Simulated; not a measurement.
# Ba2YCu3O7, PBE: a self-consistent calculation at fixed positions

Program: an electronic-structure code (development build), plane waves with its own PAW datasets. The cell is strained, with displaced atoms. It was generated, and needn't be a real material.

## Input

Lengths are in Å, energies in eV and positions fractional. Keys for the starting density, mixing and convergence are left out.

```yaml
crystal:
  lattice:
    - [3.875997, -0.079485, -0.036244]
    - [-0.08084, 3.817068, -0.045079]
    - [-0.11079, -0.135486, 12.14469]
  atoms:
    - { symbol: Ba, position: [0.513099, 0.519383, 0.193751] }
    - { symbol: Ba, position: [0.466873, 0.513846, 0.820316] }
    - { symbol: "Y", position: [0.521536, 0.457363, 0.503283] }
    - { symbol: Cu, position: [0.001081, 0.998284, 0.008544] }
    - { symbol: Cu, position: [0.01235, 0.032554, 0.354763] }
    - { symbol: Cu, position: [0.02007, 0.024014, 0.64774] }
    - { symbol: O, position: [0.012413, 0.949518, 0.179499] }
    - { symbol: O, position: [0.025949, 0.978915, 0.859043] }
    - { symbol: O, position: [0.462524, 0.998659, 0.366102] }
    - { symbol: O, position: [0.538424, 0.989994, 0.626037] }
    - { symbol: O, position: [0.978092, 0.472515, 0.383921] }
    - { symbol: O, position: [0.009909, 0.472672, 0.619883] }
    - { symbol: O, position: [0.967844, 0.509507, 0.005851] }
kpoints:
  mp_grid: { grid: [5, 5, 2], shift: [0.0, 0.0, 0.0] }
magnetization:
  spin_polarized: false
scf:
  occupations: { method: fermi_dirac, width: 0.0105 }
  lower_state_search: "off"
hamiltonian:
  pseudopotentials: { kind: paw }
  xc: pbe
basis:
  ecutwfc: 420
```

## Result

- Free energy: -39599.8516 eV per cell, -3046.1424 eV per atom (its zero depends on the PAW datasets)
- Energy extrapolated to zero smearing: -39599.8505 eV per cell
- Valence electrons: 130
- k-points at the start of the run: 26
- Spin: not polarised

Electrons near each atom are the smooth valence density's integral over a sphere (radii in Å: Ba 1.40, Y 1.40, Cu 1.40, O 0.95). The spheres may overlap, only waves up to 11 Å⁻¹ are summed, and the values aren't ionic charges.

| Atom | Electrons |
|---|---|
| Ba 1 | 7.44 |
| Ba 2 | 7.41 |
| Y 3 | 8.90 |
| Cu 4 | 19.21 |
| Cu 5 | 19.72 |
| Cu 6 | 19.34 |
| O 7 | 5.61 |
| O 8 | 5.63 |
| O 9 | 5.70 |
| O 10 | 5.67 |
| O 11 | 5.74 |
| O 12 | 5.72 |
| O 13 | 5.60 |

Long-wave Fourier components of the smooth valence density, as its integral over the cell times exp(-iG·r), in electrons:

| h k l | d, Å | Re | Im |
|---|---|---|---|
| 0 0 1 | 12.141 | -11.7 | -2.02 |
| 0 0 2 | 6.070 | 7.64 | -0.51 |
| 0 0 3 | 4.047 | 38.5 | 2.01 |
| 1 0 0 | 3.873 | 46.3 | -2.85 |
| 0 1 0 | 3.814 | 35.4 | -4.98 |
| 1 0 -1 | 3.710 | 8.03 | 1.82 |
| 1 0 1 | 3.669 | 10.2 | -0.54 |
| 0 1 -1 | 3.663 | -0.19 | 9.06 |
| 0 1 1 | 3.614 | 0.44 | 6.91 |
| 1 0 -2 | 3.294 | 6.88 | 4.35 |
| 0 1 -2 | 3.264 | -4.58 | -1.08 |
| 1 0 2 | 3.237 | 10.8 | 2.19 |
| 0 1 2 | 3.196 | -1.42 | -1.84 |
| 0 0 4 | 3.035 | -24.1 | -1.08 |

This state isn't known to be the ground state.
